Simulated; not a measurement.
# Ge4Os4, a composed functional: a self-consistent calculation at fixed positions

Program: an electronic-structure code (development build), plane waves with its own PAW datasets. The cell is a known structure type with other elements put in, then strained and with its atoms displaced. It was generated, and needn't be a real material.

## Input

Lengths are in Å, energies in eV and positions fractional. Keys for the starting density, mixing and convergence are left out.

```yaml
crystal:
  lattice:
    - [4.797016, -0.049873, -0.116629]
    - [-0.049873, 4.81292, 0.032776]
    - [-0.116629, 0.032776, 4.822018]
  atoms:
    - { symbol: Ge, position: [0.830846, 0.846282, 0.824136] }
    - { symbol: Ge, position: [0.677524, 0.140861, 0.335277] }
    - { symbol: Ge, position: [0.346389, 0.634906, 0.160796] }
    - { symbol: Ge, position: [0.117073, 0.335298, 0.659191] }
    - { symbol: Os, position: [0.135687, 0.14984, 0.160848] }
    - { symbol: Os, position: [0.380543, 0.858069, 0.625625] }
    - { symbol: Os, position: [0.643024, 0.365247, 0.836265] }
    - { symbol: Os, position: [0.853656, 0.650733, 0.377088] }
kpoints:
  mp_grid: { grid: [4, 4, 4], shift: [0.0, 0.0, 0.5] }
magnetization:
  spin_polarized: false
scf:
  occupations: { method: fermi_dirac }
  lower_state_search: "off"
hamiltonian:
  pseudopotentials: { kind: paw }
  xc: { exchange: pbe, correlation: lyp }
basis:
  ecutwfc: 420
```

## Result

- Free energy: -62658.2661 eV per cell, -7832.2833 eV per atom (its zero depends on the PAW datasets)
- Energy extrapolated to zero smearing: -62658.2044 eV per cell
- Valence electrons: 120
- k-points at the start of the run: 32
- Spin: not polarised

Electrons near each atom are the smooth valence density's integral over a sphere (radii in Å: Ge 1.40, Os 1.40). The spheres may overlap, only waves up to 11 Å⁻¹ are summed, and the values aren't ionic charges.

| Atom | Electrons |
|---|---|
| Ge 1 | 13.80 |
| Ge 2 | 13.71 |
| Ge 3 | 13.49 |
| Ge 4 | 13.67 |
| Os 5 | 15.20 |
| Os 6 | 15.20 |
| Os 7 | 15.20 |
| Os 8 | 15.30 |

Long-wave Fourier components of the smooth valence density, as its integral over the cell times exp(-iG·r), in electrons:

| h k l | d, Å | Re | Im |
|---|---|---|---|
| 0 0 1 | 4.817 | -5.61 | 0.61 |
| 0 1 0 | 4.812 | -0.04 | -0.31 |
| 1 0 0 | 4.792 | 1.44 | 5.12 |
| 1 0 -1 | 3.482 | 2.78 | -1.12 |
| 1 -1 0 | 3.430 | 1.09 | 5.94 |
| 0 1 1 | 3.427 | -2.79 | -4.47 |
| 0 1 -1 | 3.383 | -1.27 | -1.92 |
| 1 1 0 | 3.362 | -1.47 | -3.60 |
| 1 0 1 | 3.318 | -5.73 | -3.19 |
| 1 -1 -1 | 2.854 | 12.3 | -2.99 |
| 1 1 -1 | 2.789 | 12.3 | 9.86 |
| 1 -1 1 | 2.738 | 16.4 | 3.84 |
| 1 1 1 | 2.725 | 17.0 | -4.76 |
| 0 0 2 | 2.409 | -22.4 | -1.16 |

This state isn't known to be the ground state.
